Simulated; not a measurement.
# Ag2S4Fe2, r2SCAN +U: a self-consistent calculation at fixed positions

Program: an electronic-structure code (development build), plane waves with its own PAW datasets. The cell matches entry 1509337 of the Crystallography Open Database, at 1.049 times its volume per atom.

## Input

Lengths are in Å, energies in eV and positions fractional. Keys for the starting density, mixing and convergence are left out.

```yaml
crystal:
  lattice:
    - [-2.87559033, 2.87559033, 5.23296474]
    - [2.87559033, -2.87559033, 5.23296474]
    - [2.87559033, 2.87559033, -5.23296474]
  atoms:
    - { symbol: Ag, position: [0.0, 0.0, 0.0] }
    - { symbol: Ag, position: [0.75, 0.25, 0.5] }
    - { symbol: S, position: [0.375, 0.415, 0.54] }
    - { symbol: S, position: [0.585, 0.125, 0.96] }
    - { symbol: S, position: [0.875, 0.835, 0.46] }
    - { symbol: S, position: [0.165, 0.625, 0.04] }
    - { symbol: Fe, position: [0.5, 0.5, 0.0] }
    - { symbol: Fe, position: [0.25, 0.75, 0.5] }
kpoints:
  mp_grid: { grid: [4, 4, 5], shift: [0.0, 0.0, 0.5] }
magnetization:
  spin_polarized: true
scf:
  occupations: { method: fermi_dirac }
hamiltonian:
  pseudopotentials: { kind: paw }
  xc: r2scan
  hubbard:
    projectors: all-electron-ortho-atomic
    sites: [{ species: Fe, l: d, u_eff: 5.68 }]
basis:
  ecutwfc: 500
```

## Result

- Free energy: -27801.4410 eV per cell, -3475.1801 eV per atom (its zero depends on the PAW datasets)
- Energy extrapolated to zero smearing: -27801.3823 eV per cell
- Valence electrons: 94
- k-points at the start of the run: 27
- Spin: collinear
- Total spin moment of the cell: about 6.1 μB

Electrons near each atom are the smooth valence density's integral over a sphere (radii in Å: Ag 1.40, S 1.32, Fe 1.40). The spheres may overlap, only waves up to 11 Å⁻¹ are summed, and the values aren't ionic charges. The spin moments are the program's own, from other spheres that don't overlap.

| Atom | Electrons | Spin moment, μB |
|---|---|---|
| Ag 1 | 17.99 | -0.16 |
| Ag 2 | 17.99 | -0.16 |
| S 3 | 5.43 | -0.19 |
| S 4 | 5.43 | -0.19 |
| S 5 | 5.43 | -0.19 |
| S 6 | 5.43 | -0.19 |
| Fe 7 | 15.49 | 3.40 |
| Fe 8 | 15.49 | 3.40 |

Long-wave Fourier components of the smooth valence density, as its integral over the cell times exp(-iG·r), in electrons:

| h k l | d, Å | Re | Im |
|---|---|---|---|
| 0 1 0 | 5.040 | 0.78 | -0.78 |
| 0 1 -1 | 5.040 | 0.78 | 0.78 |
| 1 0 0 | 5.040 | 0.78 | 0.78 |
| 1 0 -1 | 5.040 | 0.78 | -0.78 |
| 0 2 -1 | 3.211 | 49.8 | -11.4 |
| 1 1 0 | 3.211 | 49.8 | 11.4 |
| 1 1 -2 | 3.211 | 49.8 | 11.4 |
| 2 0 -1 | 3.211 | 49.8 | -11.4 |
| 1 2 -2 | 2.983 | 2.20 | -2.20 |
| 1 2 -1 | 2.983 | 2.20 | 2.20 |
| 2 1 -2 | 2.983 | 2.20 | 2.20 |
| 2 1 -1 | 2.983 | 2.20 | -2.20 |
| 1 -1 1 | 2.876 | 37.4 | 0.00 |
| 1 -1 -1 | 2.876 | 37.4 | 0.00 |

This state isn't known to be the ground state.
